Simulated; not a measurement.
# O4Br2Cd2Bi2, r2SCAN: a self-consistent calculation at fixed positions

Program: an electronic-structure code (development build), plane waves with its own PAW datasets. The cell is a known structure type with other elements put in, at an estimated volume. It was generated, and needn't be a real material.

## Input

Lengths are in Å, energies in eV and positions fractional. Keys for the starting density, mixing and convergence are left out.

```yaml
crystal:
  lattice:
    - [7.843051, 0.0, 0.0]
    - [0.0, 4.278958, 0.0]
    - [-1.2518, 0.0, 6.136863]
  atoms:
    - { symbol: O, position: [0.864, 0.25, 0.513] }
    - { symbol: O, position: [0.136, 0.75, 0.487] }
    - { symbol: O, position: [0.4, 0.25, 0.555] }
    - { symbol: O, position: [0.6, 0.75, 0.445] }
    - { symbol: Br, position: [0.8182, 0.75, 0.036] }
    - { symbol: Br, position: [0.1818, 0.25, 0.964] }
    - { symbol: Cd, position: [0.9092, 0.75, 0.6637] }
    - { symbol: Cd, position: [0.0908, 0.25, 0.3363] }
    - { symbol: Bi, position: [0.5954, 0.25, 0.3101] }
    - { symbol: Bi, position: [0.4046, 0.75, 0.6899] }
kpoints:
  mp_grid: { grid: [3, 4, 3], shift: [0.5, 0.0, 0.0] }
magnetization:
  spin_polarized: false
scf:
  occupations: { method: fermi_dirac }
  lower_state_search: "off"
hamiltonian:
  pseudopotentials: { kind: paw }
  xc: r2scan
basis:
  ecutwfc: 500
```

## Result

- Free energy: -49220.3410 eV per cell, -4922.0341 eV per atom (its zero depends on the PAW datasets)
- Energy extrapolated to zero smearing: -49220.3410 eV per cell
- Valence electrons: 108
- k-points at the start of the run: 15
- Spin: not polarised

Electrons near each atom are the smooth valence density's integral over a sphere (radii in Å: O 0.95, Br 1.40, Cd 1.40, Bi 1.40). The spheres may overlap, only waves up to 11 Å⁻¹ are summed, and the values aren't ionic charges.

| Atom | Electrons |
|---|---|
| O 1 | 5.61 |
| O 2 | 5.61 |
| O 3 | 5.63 |
| O 4 | 5.63 |
| Br 5 | 6.13 |
| Br 6 | 6.13 |
| Cd 7 | 18.60 |
| Cd 8 | 18.60 |
| Bi 9 | 12.61 |
| Bi 10 | 12.61 |

Long-wave Fourier components of the smooth valence density, as the integral over the cell of the density times exp(-iG·r), in electrons:

| h k l | d, Å | Re | Im |
|---|---|---|---|
| 1 0 0 | 7.685 | 12.8 | 0.00 |
| 0 0 1 | 6.137 | -38.4 | 0.00 |
| 1 0 -1 | 5.345 | -2.35 | 0.00 |
| 1 0 1 | 4.387 | -3.40 | 0.00 |
| 2 0 0 | 3.842 | 16.2 | 0.00 |
| 1 1 0 | 3.739 | -11.3 | 0.00 |
| 1 -1 0 | 3.739 | 11.3 | 0.00 |
| 2 0 -1 | 3.596 | 26.7 | 0.00 |
| 0 1 1 | 3.510 | -36.3 | 0.00 |
| 0 1 -1 | 3.510 | 36.3 | 0.00 |
| 1 1 -1 | 3.340 | 5.21 | 0.00 |
| 1 -1 -1 | 3.340 | -5.21 | 0.00 |
| 1 0 -2 | 3.069 | -5.49 | 0.00 |
| 0 0 2 | 3.068 | -2.99 | 0.00 |

This state isn't known to be the ground state.
